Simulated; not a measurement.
# F6CdW, PBE with spin-orbit coupling: a self-consistent calculation at fixed positions

Program: an electronic-structure code (development build), plane waves with its own PAW datasets. The cell is a known structure type with other elements put in, then strained and with its atoms displaced. It was generated, and needn't be a real material.

## Input

Lengths are in Å, energies in eV and positions fractional. Keys for the starting density, mixing and convergence are left out.

```yaml
crystal:
  lattice:
    - [5.42981, -0.054557, 0.002904]
    - [-2.762153, 4.744681, 0.000429]
    - [-2.728091, 1.601663, 4.424497]
  atoms:
    - { symbol: F, position: [0.394606, 0.950286, 0.212534] }
    - { symbol: F, position: [0.048186, 0.226832, 0.220468] }
    - { symbol: F, position: [0.771266, 0.607818, 0.19895] }
    - { symbol: F, position: [0.613879, 0.040979, 0.788953] }
    - { symbol: F, position: [0.952194, 0.789238, 0.782072] }
    - { symbol: F, position: [0.213823, 0.38694, 0.787139] }
    - { symbol: Cd, position: [0.997113, 0.993257, 0.000672] }
    - { symbol: W, position: [0.483871, 0.490974, 0.503945] }
kpoints:
  mp_grid: { grid: [4, 4, 4], shift: [0.5, 0.0, 0.0] }
magnetization:
  noncollinear: true
  spin_orbit: true
scf:
  occupations: { method: fermi_dirac }
hamiltonian:
  pseudopotentials: { kind: paw_fr }
  xc: pbe
basis:
  ecutwfc: 420
```

## Result

- Free energy: -23508.3989 eV per cell, -2938.5499 eV per atom (its zero depends on the PAW datasets)
- Energy extrapolated to zero smearing: -23508.2755 eV per cell
- Valence electrons: 76
- k-points at the start of the run: 32
- Spin: spinor wavefunctions, with every site's spin moment under 0.01 μB

Electrons near each atom are the smooth valence density's integral over a sphere (radii in Å: F 0.96, Cd 1.40, W 1.40). The spheres may overlap, only waves up to 11 Å⁻¹ are summed, and the values aren't ionic charges.

| Atom | Electrons |
|---|---|
| F 1 | 6.69 |
| F 2 | 6.67 |
| F 3 | 6.72 |
| F 4 | 6.71 |
| F 5 | 6.72 |
| F 6 | 6.70 |
| Cd 7 | 20.23 |
| W 8 | 11.47 |

Long-wave Fourier components of the smooth valence density, as its integral over the cell times exp(-iG·r), in electrons:

| h k l | d, Å | Re | Im |
|---|---|---|---|
| 1 -1 -1 | 4.469 | 11.2 | -1.82 |
| 0 1 0 | 4.443 | 11.4 | 0.21 |
| 0 0 1 | 4.425 | 15.3 | 0.28 |
| 1 0 0 | 4.403 | 11.1 | -0.32 |
| 1 -1 0 | 3.862 | 24.7 | 1.08 |
| 0 1 1 | 3.846 | 23.8 | 1.99 |
| 1 0 -1 | 3.814 | 24.0 | 1.33 |
| 1 -2 -1 | 2.745 | 3.67 | -1.27 |
| 1 -1 -2 | 2.719 | 21.7 | -0.56 |
| 2 -1 -1 | 2.715 | 4.94 | 1.33 |
| 0 1 -1 | 2.713 | 20.2 | 0.88 |
| 1 0 1 | 2.706 | 19.7 | 1.86 |
| 1 1 0 | 2.698 | 4.05 | 1.33 |
| 2 -2 -1 | 2.337 | -1.28 | -1.40 |

A later search on this cell and these settings reached a state 64 meV per atom lower, so the state above isn't the ground state.
